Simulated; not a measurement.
# Se2HoRb, BLYP: a self-consistent calculation at fixed positions

Program: an electronic-structure code (development build), plane waves with its own PAW datasets. The cell is disordered. It was generated, and needn't be a real material.

## Input

Lengths are in Å, energies in eV and positions fractional. Keys for the starting density, mixing and convergence are left out.

```yaml
crystal:
  lattice:
    - [5.675983, 0.250687, -1.291767]
    - [-1.339784, 4.657014, 0.329296]
    - [-0.456043, 1.20239, 4.644453]
  atoms:
    - { symbol: Se, position: [0.27357, 0.659779, 0.639486] }
    - { symbol: Se, position: [0.226127, 0.194322, 0.501266] }
    - { symbol: Ho, position: [0.970296, 0.779424, 0.967963] }
    - { symbol: Rb, position: [0.593388, 0.092009, 0.199259] }
kpoints:
  mp_grid: { grid: [4, 4, 4], shift: [0.0, 0.0, 0.5] }
magnetization:
  spin_polarized: false
scf:
  occupations: { method: methfessel_paxton, width: 0.0417 }
  lower_state_search: "off"
hamiltonian:
  pseudopotentials: { kind: paw }
  xc: blyp
basis:
  ecutwfc: 420
```

## Result

- Free energy: -25580.7356 eV per cell, -6395.1839 eV per atom (its zero depends on the PAW datasets)
- Energy extrapolated to zero smearing: -25580.7321 eV per cell
- Valence electrons: 62
- k-points at the start of the run: 32
- Spin: not polarised

Electrons near each atom are the smooth valence density's integral over a sphere (radii in Å: Se 1.40, Ho 1.40, Rb 1.40). The spheres may overlap, only waves up to 11 Å⁻¹ are summed, and the values aren't ionic charges.

| Atom | Electrons |
|---|---|
| Se 1 | 15.16 |
| Se 2 | 15.17 |
| Ho 3 | 18.97 |
| Rb 4 | 7.53 |

Long-wave Fourier components of the smooth valence density, as its integral over the cell times exp(-iG·r), in electrons:

| h k l | d, Å | Re | Im |
|---|---|---|---|
| 1 0 0 | 5.495 | 11.9 | -21.0 |
| 0 1 0 | 4.524 | 5.59 | 11.9 |
| 0 0 1 | 4.421 | -3.61 | 7.95 |
| 1 0 -1 | 3.924 | 1.11 | 18.3 |
| 1 -1 0 | 3.806 | 3.12 | -8.80 |
| 0 1 1 | 3.725 | -9.61 | 10.3 |
| 1 -1 -1 | 3.703 | 0.96 | -15.8 |
| 1 1 0 | 3.246 | -1.38 | 17.7 |
| 1 0 1 | 3.107 | 22.1 | 26.3 |
| 0 1 -1 | 2.796 | 14.5 | 22.9 |
| 2 0 0 | 2.747 | -5.93 | 1.25 |
| 1 1 1 | 2.697 | -0.05 | 24.1 |
| 2 -1 -1 | 2.672 | 7.79 | -9.72 |
| 2 0 -1 | 2.626 | 33.2 | 10.8 |

This state isn't known to be the ground state.
